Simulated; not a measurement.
# YbOBr3, PBEsol: a self-consistent calculation at fixed positions

Program: an electronic-structure code (development build), plane waves with its own PAW datasets. The system is an isolated atom, molecule or cluster in a periodic box.

## Input

Lengths are in Å, energies in eV and positions fractional. Keys for the starting density, mixing and convergence are left out.

```yaml
crystal:
  lattice:
    - [10.971044, 0.0, 0.0]
    - [0.0, 10.971044, 0.0]
    - [0.0, 0.0, 10.971044]
  atoms:
    - { symbol: Yb, position: [0.5, 0.5, 0.5] }
    - { symbol: O, position: [0.624449442, 0.624449442, 0.624449442] }
    - { symbol: Br, position: [0.66266053, 0.33733947, 0.33733947] }
    - { symbol: Br, position: [0.33733947, 0.66266053, 0.33733947] }
    - { symbol: Br, position: [0.33733947, 0.33733947, 0.66266053] }
kpoints:
  mp_grid: { grid: [1, 1, 1], shift: [0.0, 0.0, 0.0] }
magnetization:
  spin_polarized: false
scf:
  occupations: { method: fermi_dirac }
  lower_state_search: "off"
hamiltonian:
  pseudopotentials: { kind: paw }
  xc: pbesol
total_charge: 1
basis:
  ecutwfc: 420
```

## Result

- Free energy: -22437.2136 eV per cell, -4487.4427 eV per atom (its zero depends on the PAW datasets)
- Energy extrapolated to zero smearing: -22436.7790 eV per cell
- Valence electrons: 50
- k-points at the start of the run: 1
- Spin: not polarised

Electrons near each atom are the smooth valence density's integral over a sphere (radii in Å: Yb 1.40, O 0.95, Br 1.40). The spheres may overlap, only waves up to 11 Å⁻¹ are summed, and the values aren't ionic charges.

| Atom | Electrons |
|---|---|
| Yb 1 | 21.71 |
| O 2 | 5.19 |
| Br 3 | 5.76 |
| Br 4 | 5.76 |
| Br 5 | 5.76 |

Long-wave Fourier components of the smooth valence density, as its integral over the cell times exp(-iG·r), in electrons:

| h k l | d, Å | Re | Im |
|---|---|---|---|
| 0 0 1 | 10.971 | -36.8 | -1.28 |
| 0 1 0 | 10.971 | -36.8 | -1.28 |
| 1 0 0 | 10.971 | -36.8 | -1.28 |
| 0 1 1 | 7.758 | 31.1 | -0.40 |
| 0 1 -1 | 7.758 | 28.2 | 0.00 |
| 1 0 1 | 7.758 | 31.1 | -0.40 |
| 1 0 -1 | 7.758 | 28.2 | 0.00 |
| 1 1 0 | 7.758 | 31.1 | -0.40 |
| 1 -1 0 | 7.758 | 28.2 | 0.00 |
| 1 1 1 | 6.334 | -26.0 | -10.4 |
| 1 1 -1 | 6.334 | -25.4 | 13.1 |
| 1 -1 1 | 6.334 | -25.4 | 13.1 |
| 1 -1 -1 | 6.334 | -25.4 | -13.1 |
| 0 0 2 | 5.486 | 13.5 | -0.78 |

This state isn't known to be the ground state.
